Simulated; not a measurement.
# Fe2Yb4S8, r2SCAN: a self-consistent calculation at fixed positions

Program: an electronic-structure code (development build), plane waves with its own PAW datasets. The cell is strained, with displaced atoms. It was generated, and needn't be a real material.

## Input

Lengths are in Å, energies in eV and positions fractional. Keys for the starting density, mixing and convergence are left out.

```yaml
crystal:
  lattice:
    - [-0.014605, 5.586116, 5.352625]
    - [5.26038, 0.209185, 5.128835]
    - [5.556794, 5.65874, -0.08723]
  atoms:
    - { symbol: Fe, position: [0.000973, 0.988165, 0.007014] }
    - { symbol: Fe, position: [0.249706, 0.243369, 0.251754] }
    - { symbol: Yb, position: [0.621298, 0.626772, 0.625974] }
    - { symbol: Yb, position: [0.130507, 0.621201, 0.624304] }
    - { symbol: Yb, position: [0.630635, 0.629088, 0.119993] }
    - { symbol: Yb, position: [0.622193, 0.12651, 0.632777] }
    - { symbol: S, position: [0.375923, 0.380071, 0.374499] }
    - { symbol: S, position: [0.374992, 0.868551, 0.873355] }
    - { symbol: S, position: [0.376356, 0.376519, 0.868911] }
    - { symbol: S, position: [0.867628, 0.389724, 0.873482] }
    - { symbol: S, position: [0.881198, 0.379423, 0.371299] }
    - { symbol: S, position: [0.869929, 0.871416, 0.880846] }
    - { symbol: S, position: [0.384473, 0.86504, 0.373535] }
    - { symbol: S, position: [0.873606, 0.880447, 0.383734] }
kpoints:
  mp_grid: { grid: [3, 3, 3], shift: [0.5, 0.0, 0.0] }
magnetization:
  spin_polarized: false
scf:
  occupations: { method: gaussian, width: 0.151 }
  lower_state_search: standard
hamiltonian:
  pseudopotentials: { kind: paw }
  xc: r2scan
basis:
  ecutwfc: 500
```

## Result

- Free energy: -71458.3044 eV per cell, -5104.1646 eV per atom (its zero depends on the PAW datasets)
- Energy extrapolated to zero smearing: -71458.1780 eV per cell
- Valence electrons: 176
- k-points at the start of the run: 14
- Spin: not polarised

Electrons near each atom are the smooth valence density's integral over a sphere (radii in Å: Fe 1.40, Yb 1.40, S 1.32). The spheres may overlap, only waves up to 11 Å⁻¹ are summed, and the values aren't ionic charges.

| Atom | Electrons |
|---|---|
| Fe 1 | 15.29 |
| Fe 2 | 15.36 |
| Yb 3 | 22.10 |
| Yb 4 | 22.09 |
| Yb 5 | 22.12 |
| Yb 6 | 22.09 |
| S 7 | 5.39 |
| S 8 | 5.41 |
| S 9 | 5.42 |
| S 10 | 5.43 |
| S 11 | 5.39 |
| S 12 | 5.44 |
| S 13 | 5.48 |
| S 14 | 5.39 |

Long-wave Fourier components of the smooth valence density, as its integral over the cell times exp(-iG·r), in electrons:

| h k l | d, Å | Re | Im |
|---|---|---|---|
| 0 0 1 | 6.411 | -15.0 | 16.7 |
| 1 0 0 | 6.306 | -16.8 | 15.6 |
| 1 1 1 | 6.268 | -17.9 | -14.6 |
| 0 1 0 | 5.958 | -15.9 | 17.6 |
| 1 0 1 | 5.511 | 0.30 | -0.57 |
| 0 1 1 | 5.403 | 0.96 | 0.00 |
| 1 1 0 | 5.276 | -1.18 | 0.40 |
| 1 1 2 | 3.964 | 25.4 | -1.11 |
| 1 0 -1 | 3.892 | 25.3 | 4.75 |
| 2 1 1 | 3.865 | 25.3 | -1.04 |
| 1 -1 0 | 3.760 | 25.1 | -0.06 |
| 0 1 -1 | 3.760 | 24.9 | 3.04 |
| 1 2 1 | 3.668 | 24.7 | 2.46 |
| 2 1 2 | 3.360 | 37.1 | -36.5 |

This state isn't known to be the ground state.
